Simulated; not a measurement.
# KDySe2, r2SCAN: a self-consistent calculation at fixed positions

Program: an electronic-structure code (development build), plane waves with its own PAW datasets. The cell is a known structure type with other elements put in, then strained and with its atoms displaced. It was generated, and needn't be a real material.

## Input

Lengths are in Å, energies in eV and positions fractional. Keys for the starting density, mixing and convergence are left out.

```yaml
crystal:
  lattice:
    - [2.084531, 3.54316, 0.010121]
    - [-2.171863, 3.593581, -0.009106]
    - [0.063563, -2.377864, 7.293667]
  atoms:
    - { symbol: K, position: [0.980214, 0.041939, 0.020991] }
    - { symbol: Dy, position: [0.490852, 0.493984, 0.493173] }
    - { symbol: Se, position: [0.215916, 0.262714, 0.73182] }
    - { symbol: Se, position: [0.76172, 0.743358, 0.271067] }
kpoints:
  mp_grid: { grid: [5, 5, 3], shift: [0.5, 0.5, 0.0] }
magnetization:
  spin_polarized: false
scf:
  occupations: { method: fermi_dirac }
  lower_state_search: standard
hamiltonian:
  pseudopotentials: { kind: paw }
  xc: r2scan
basis:
  ecutwfc: 500
```

## Result

- Free energy: -23119.6216 eV per cell, -5779.9054 eV per atom (its zero depends on the PAW datasets)
- Energy extrapolated to zero smearing: -23119.4925 eV per cell
- Valence electrons: 61
- k-points at the start of the run: 38
- Spin: not polarised

Electrons near each atom are the smooth valence density's integral over a sphere (radii in Å: K 1.40, Dy 1.40, Se 1.40). The spheres may overlap, only waves up to 11 Å⁻¹ are summed, and the values aren't ionic charges.

| Atom | Electrons |
|---|---|
| K 1 | 7.92 |
| Dy 2 | 17.67 |
| Se 3 | 15.08 |
| Se 4 | 15.16 |

Long-wave Fourier components of the smooth valence density, as the integral over the cell of the density times exp(-iG·r), in electrons:

| h k l | d, Å | Re | Im |
|---|---|---|---|
| 0 0 1 | 7.294 | -13.8 | -1.75 |
| 0 0 2 | 3.647 | -4.02 | 0.12 |
| 0 1 0 | 3.638 | -9.93 | -2.02 |
| 1 0 0 | 3.573 | -4.70 | 0.19 |
| 1 1 -1 | 3.521 | -7.11 | -0.73 |
| 0 1 -1 | 3.508 | -4.12 | -0.58 |
| 1 0 -1 | 3.426 | -4.57 | -0.26 |
| 1 1 0 | 3.392 | -4.44 | -0.69 |
| 0 1 1 | 3.050 | 39.5 | -1.55 |
| 1 0 1 | 3.028 | 38.9 | 2.53 |
| 1 1 -2 | 2.988 | 39.0 | 2.23 |
| 0 1 -2 | 2.834 | -0.84 | 0.55 |
| 1 0 -2 | 2.777 | -5.39 | 2.30 |
| 1 1 1 | 2.766 | -2.98 | -2.70 |

This state isn't known to be the ground state. Spin polarisation was switched off, and a magnetic state may lie much lower.
